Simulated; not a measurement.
# SeCs2Cl6, a composed functional: a self-consistent calculation at fixed positions

Program: an electronic-structure code (development build), plane waves with its own PAW datasets. The cell is strained, with displaced atoms. It was generated, and needn't be a real material.

## Input

Lengths are in Å, energies in eV and positions fractional. Keys for the starting density, mixing and convergence are left out.

```yaml
crystal:
  lattice:
    - [-0.076798, 5.164789, 4.836687]
    - [4.759855, -0.020328, 4.780216]
    - [4.81412, 5.162583, -0.074592]
  atoms:
    - { symbol: Se, position: [0.966807, 0.044527, 0.009641] }
    - { symbol: Cs, position: [0.2597, 0.242944, 0.225424] }
    - { symbol: Cs, position: [0.759984, 0.757973, 0.71941] }
    - { symbol: Cl, position: [0.780932, 0.248698, 0.240501] }
    - { symbol: Cl, position: [0.203434, 0.828615, 0.242458] }
    - { symbol: Cl, position: [0.258729, 0.744859, 0.774781] }
    - { symbol: Cl, position: [0.799989, 0.20754, 0.752738] }
    - { symbol: Cl, position: [0.298957, 0.22651, 0.72465] }
    - { symbol: Cl, position: [0.76138, 0.77251, 0.252117] }
kpoints:
  mp_grid: { grid: [3, 3, 3], shift: [0.5, 0.0, 0.5] }
magnetization:
  spin_polarized: false
scf:
  occupations: { method: fermi_dirac }
  lower_state_search: "off"
hamiltonian:
  pseudopotentials: { kind: paw }
  xc: { exchange: rpbe, correlation: pbe }
basis:
  ecutwfc: 420
```

## Result

- Free energy: -23343.1847 eV per cell, -2593.6872 eV per atom (its zero depends on the PAW datasets)
- Energy extrapolated to zero smearing: -23343.1847 eV per cell
- Valence electrons: 76
- k-points at the start of the run: 14
- Spin: not polarised

Electrons near each atom are the smooth valence density's integral over a sphere (radii in Å: Se 1.40, Cs 1.40, Cl 1.28). The spheres may overlap, only waves up to 11 Å⁻¹ are summed, and the values aren't ionic charges.

| Atom | Electrons |
|---|---|
| Se 1 | 15.15 |
| Cs 2 | 6.74 |
| Cs 3 | 6.74 |
| Cl 4 | 6.35 |
| Cl 5 | 6.27 |
| Cl 6 | 6.22 |
| Cl 7 | 6.29 |
| Cl 8 | 6.20 |
| Cl 9 | 6.24 |

Long-wave Fourier components of the smooth valence density, as the integral over the cell of the density times exp(-iG·r), in electrons:

| h k l | d, Å | Re | Im |
|---|---|---|---|
| 1 0 0 | 5.760 | 16.5 | 2.58 |
| 0 0 1 | 5.757 | 14.3 | -0.82 |
| 0 1 0 | 5.666 | 19.7 | -4.09 |
| 1 1 1 | 5.636 | 14.4 | -1.97 |
| 1 0 1 | 5.174 | 13.0 | -2.64 |
| 1 1 0 | 4.844 | 12.6 | -0.61 |
| 0 1 1 | 4.824 | 11.1 | -6.25 |
| 0 1 -1 | 3.543 | 11.3 | -1.71 |
| 1 -1 0 | 3.536 | 11.3 | 3.94 |
| 2 1 1 | 3.530 | 11.3 | 2.50 |
| 1 1 2 | 3.520 | 10.5 | 2.16 |
| 1 0 -1 | 3.466 | 10.5 | 3.88 |
| 1 2 1 | 3.373 | 9.07 | -3.49 |
| 2 0 1 | 3.089 | 4.99 | 3.97 |

This state isn't known to be the ground state.
